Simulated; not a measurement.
# Cr12Os4, r2SCAN: a self-consistent calculation at fixed positions

Program: an electronic-structure code (development build), plane waves with its own PAW datasets. The cell is a slab in vacuum. It was generated, and needn't be a real material.

## Input

Lengths are in Å, energies in eV and positions fractional. Keys for the starting density, mixing and convergence are left out.

```yaml
crystal:
  lattice:
    - [4.531597, 0.0, 0.0]
    - [0.070003, -4.487489, 0.0]
    - [0.0, 0.0, 25.10374589]
  atoms:
    - { symbol: Cr, position: [0.00299, 0.247487, 0.3844667] }
    - { symbol: Cr, position: [0.017447, 0.253053, 0.56997782] }
    - { symbol: Cr, position: [0.766937, 0.486876, 0.47572478] }
    - { symbol: Cr, position: [0.767597, 0.489729, 0.65758785] }
    - { symbol: Cr, position: [0.997405, 0.745755, 0.38236121] }
    - { symbol: Cr, position: [0.026307, 0.732933, 0.56895994] }
    - { symbol: Cr, position: [0.266843, 0.492548, 0.47383528] }
    - { symbol: Cr, position: [0.259897, 0.484412, 0.66140511] }
    - { symbol: Cr, position: [0.512812, 0.997347, 0.43094823] }
    - { symbol: Cr, position: [0.529055, 0.996291, 0.61629607] }
    - { symbol: Cr, position: [0.501919, 0.996669, 0.33859489] }
    - { symbol: Cr, position: [0.523353, 0.973132, 0.52108382] }
    - { symbol: Os, position: [0.012961, 0.994233, 0.47661595] }
    - { symbol: Os, position: [0.031823, 0.985437, 0.65855131] }
    - { symbol: Os, position: [0.522028, 0.503776, 0.38368352] }
    - { symbol: Os, position: [0.516637, 0.498105, 0.56693183] }
kpoints:
  mp_grid: { grid: [4, 4, 1], shift: [0.5, 0.0, 0.0] }
magnetization:
  spin_polarized: false
scf:
  occupations: { method: fermi_dirac }
  lower_state_search: "off"
hamiltonian:
  pseudopotentials: { kind: paw }
  xc: r2scan
efield:
  axis: 3
  dipole_correction: true
basis:
  ecutwfc: 500
```

## Result

- Free energy: -86170.1135 eV per cell, -5385.6321 eV per atom (its zero depends on the PAW datasets)
- Energy extrapolated to zero smearing: -86169.8170 eV per cell
- Valence electrons: 232
- k-points at the start of the run: 8
- Spin: not polarised

Electrons near each atom are the smooth valence density's integral over a sphere (radii in Å: Cr 1.40, Os 1.40). The spheres may overlap, only waves up to 11 Å⁻¹ are summed, and the values aren't ionic charges.

| Atom | Electrons |
|---|---|
| Cr 1 | 13.98 |
| Cr 2 | 14.23 |
| Cr 3 | 14.24 |
| Cr 4 | 13.89 |
| Cr 5 | 13.97 |
| Cr 6 | 14.28 |
| Cr 7 | 14.19 |
| Cr 8 | 13.88 |
| Cr 9 | 14.19 |
| Cr 10 | 13.90 |
| Cr 11 | 13.40 |
| Cr 12 | 14.19 |
| Os 13 | 15.41 |
| Os 14 | 15.12 |
| Os 15 | 15.28 |
| Os 16 | 15.43 |

Long-wave Fourier components of the smooth valence density, as its integral over the cell times exp(-iG·r), in electrons:

| h k l | d, Å | Re | Im |
|---|---|---|---|
| 0 0 1 | 25.104 | -183 | 12.6 |
| 0 0 2 | 12.552 | 72.7 | -10.2 |
| 0 0 3 | 8.368 | 21.7 | -4.63 |
| 0 0 4 | 6.276 | -49.1 | 15.2 |
| 0 0 5 | 5.021 | 19.2 | -9.12 |
| 1 0 0 | 4.531 | 0.72 | 1.19 |
| 0 1 0 | 4.487 | -1.78 | 0.93 |
| 1 0 1 | 4.459 | 2.39 | 9.83 |
| 1 0 -1 | 4.459 | -3.09 | -13.1 |
| 0 1 1 | 4.418 | 2.45 | -10.7 |
| 0 1 -1 | 4.418 | 0.91 | 8.77 |
| 1 0 2 | 4.262 | -3.30 | -8.08 |
| 1 0 -2 | 4.262 | 2.39 | 12.0 |
| 0 1 2 | 4.226 | -1.69 | 9.43 |

This state isn't known to be the ground state.
